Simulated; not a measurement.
# PdO2Ag2, PBE with spin-orbit coupling: a self-consistent calculation at fixed positions

Program: an electronic-structure code (development build), plane waves with its own PAW datasets. The cell matches entry 1509691 of the Crystallography Open Database, at 1.006 times its volume per atom.

## Input

Lengths are in Å, energies in eV and positions fractional. Keys for the starting density, mixing and convergence are left out.

```yaml
crystal:
  lattice:
    - [0.0, 3.014393, 0.0]
    - [4.56486, 0.0, 0.0]
    - [2.28243, 1.507196, -4.959302]
  atoms:
    - { symbol: Pd, position: [0.0, 0.0, 0.0] }
    - { symbol: O, position: [0.3627, 0.8627, 0.2746] }
    - { symbol: O, position: [0.6373, 0.1373, 0.7254] }
    - { symbol: Ag, position: [0.35758, 0.35758, 0.28484] }
    - { symbol: Ag, position: [0.64242, 0.64242, 0.71516] }
kpoints:
  mp_grid: { grid: [6, 4, 4], shift: [0.0, 0.0, 0.0] }
magnetization:
  noncollinear: true
  spin_orbit: true
scf:
  occupations: { method: fermi_dirac }
hamiltonian:
  pseudopotentials: { kind: paw_fr }
  xc: pbe
basis:
  ecutwfc: 420
```

## Result

- Free energy: -23291.5683 eV per cell, -4658.3137 eV per atom (its zero depends on the PAW datasets)
- Energy extrapolated to zero smearing: -23291.5604 eV per cell
- Valence electrons: 68
- k-points at the start of the run: 96 (the crystal's symmetry wasn't imposed)
- Spin: spinor wavefunctions, with every site's spin moment under 0.01 μB

Electrons near each atom are the smooth valence density's integral over a sphere (radii in Å: Pd 1.40, O 0.95, Ag 1.40). The spheres may overlap, only waves up to 11 Å⁻¹ are summed, and the values aren't ionic charges.

| Atom | Electrons |
|---|---|
| Pd 1 | 17.62 |
| O 2 | 5.60 |
| O 3 | 5.60 |
| Ag 4 | 17.97 |
| Ag 5 | 17.97 |

Long-wave Fourier components of the smooth valence density, as its integral over the cell times exp(-iG·r), in electrons:

| h k l | d, Å | Re | Im |
|---|---|---|---|
| 0 0 1 | 4.959 | 6.45 | 0.00 |
| 0 1 0 | 4.147 | 1.73 | 0.00 |
| 0 1 1 | 4.147 | 1.73 | 0.00 |
| 1 0 0 | 2.884 | -9.67 | 0.00 |
| 1 0 1 | 2.884 | -9.67 | 0.00 |
| 0 1 2 | 2.678 | 24.3 | 0.00 |
| 0 1 -1 | 2.678 | 24.3 | 0.00 |
| 1 1 1 | 2.515 | 24.0 | 0.00 |
| 1 -1 0 | 2.515 | 24.0 | 0.00 |
| 0 0 2 | 2.480 | -17.0 | 0.00 |
| 0 2 1 | 2.282 | 35.6 | 0.00 |
| 1 1 0 | 2.243 | 5.59 | 0.00 |
| 1 -1 -1 | 2.243 | 5.59 | 0.00 |
| 1 1 2 | 2.243 | 5.59 | 0.00 |

This state isn't known to be the ground state.
